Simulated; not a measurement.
# La4Co2O8, PBE: a self-consistent calculation at fixed positions

Program: an electronic-structure code (development build), plane waves with its own PAW datasets. The cell is disordered. It was generated, and needn't be a real material.

## Input

Lengths are in Å, energies in eV and positions fractional. Keys for the starting density, mixing and convergence are left out.

```yaml
crystal:
  lattice:
    - [5.854983, -1.262819, 0.175187]
    - [-0.927652, 5.554086, -0.932245]
    - [-1.187105, -0.341365, 6.328163]
  atoms:
    - { symbol: La, position: [0.739679, 0.551637, 0.351405] }
    - { symbol: La, position: [0.224993, 0.08032, 0.625962] }
    - { symbol: La, position: [0.830274, 0.359552, 0.789237] }
    - { symbol: La, position: [0.910404, 0.944748, 0.037885] }
    - { symbol: Co, position: [0.411175, 0.052555, 0.115653] }
    - { symbol: Co, position: [0.184947, 0.534907, 0.544391] }
    - { symbol: O, position: [0.490237, 0.603354, 0.971661] }
    - { symbol: O, position: [0.827017, 0.138112, 0.37531] }
    - { symbol: O, position: [0.383539, 0.82505, 0.834145] }
    - { symbol: O, position: [0.559413, 0.827468, 0.212998] }
    - { symbol: O, position: [0.050178, 0.407404, 0.226484] }
    - { symbol: O, position: [0.562357, 0.115477, 0.427185] }
    - { symbol: O, position: [0.516164, 0.629884, 0.727149] }
    - { symbol: O, position: [0.29434, 0.372481, 0.149345] }
kpoints:
  mp_grid: { grid: [4, 4, 3], shift: [0.5, 0.5, 0.0] }
magnetization:
  spin_polarized: false
scf:
  occupations: { method: fermi_dirac }
  lower_state_search: "off"
hamiltonian:
  pseudopotentials: { kind: paw }
  xc: pbe
basis:
  ecutwfc: 420
```

## Result

- Free energy: -39776.3200 eV per cell, -2841.1657 eV per atom (its zero depends on the PAW datasets)
- Energy extrapolated to zero smearing: -39776.1635 eV per cell
- Valence electrons: 126
- k-points at the start of the run: 24
- Spin: not polarised

Electrons near each atom are the smooth valence density's integral over a sphere (radii in Å: La 1.40, Co 1.39, O 0.95). The spheres may overlap, only waves up to 11 Å⁻¹ are summed, and the values aren't ionic charges.

| Atom | Electrons |
|---|---|
| La 1 | 8.42 |
| La 2 | 8.36 |
| La 3 | 8.37 |
| La 4 | 8.46 |
| Co 5 | 17.04 |
| Co 6 | 16.93 |
| O 7 | 5.53 |
| O 8 | 5.58 |
| O 9 | 5.60 |
| O 10 | 5.61 |
| O 11 | 5.59 |
| O 12 | 5.65 |
| O 13 | 5.61 |
| O 14 | 5.51 |

Long-wave Fourier components of the smooth valence density, as the integral over the cell of the density times exp(-iG·r), in electrons:

| h k l | d, Å | Re | Im |
|---|---|---|---|
| 0 0 1 | 6.175 | -0.12 | -11.3 |
| 1 0 0 | 5.425 | -14.7 | -12.7 |
| 0 1 0 | 5.132 | -2.50 | -3.83 |
| 1 -1 0 | 4.830 | -14.3 | 12.5 |
| 1 0 -1 | 4.629 | -21.0 | -2.10 |
| 0 1 -1 | 4.556 | 27.1 | 15.5 |
| 1 -1 1 | 3.875 | 7.82 | -5.47 |
| 1 -1 -1 | 3.738 | 12.3 | -8.44 |
| 1 0 1 | 3.683 | -8.40 | 6.09 |
| 0 1 1 | 3.531 | 7.31 | -6.78 |
| 1 1 -1 | 3.199 | -10.7 | -33.5 |
| 1 1 0 | 3.146 | -13.3 | -4.82 |
| 0 0 2 | 3.088 | 1.98 | -15.3 |
| 0 1 -2 | 3.004 | 4.35 | 6.27 |

This state isn't known to be the ground state. Spin polarisation was switched off, and a magnetic state may lie much lower.
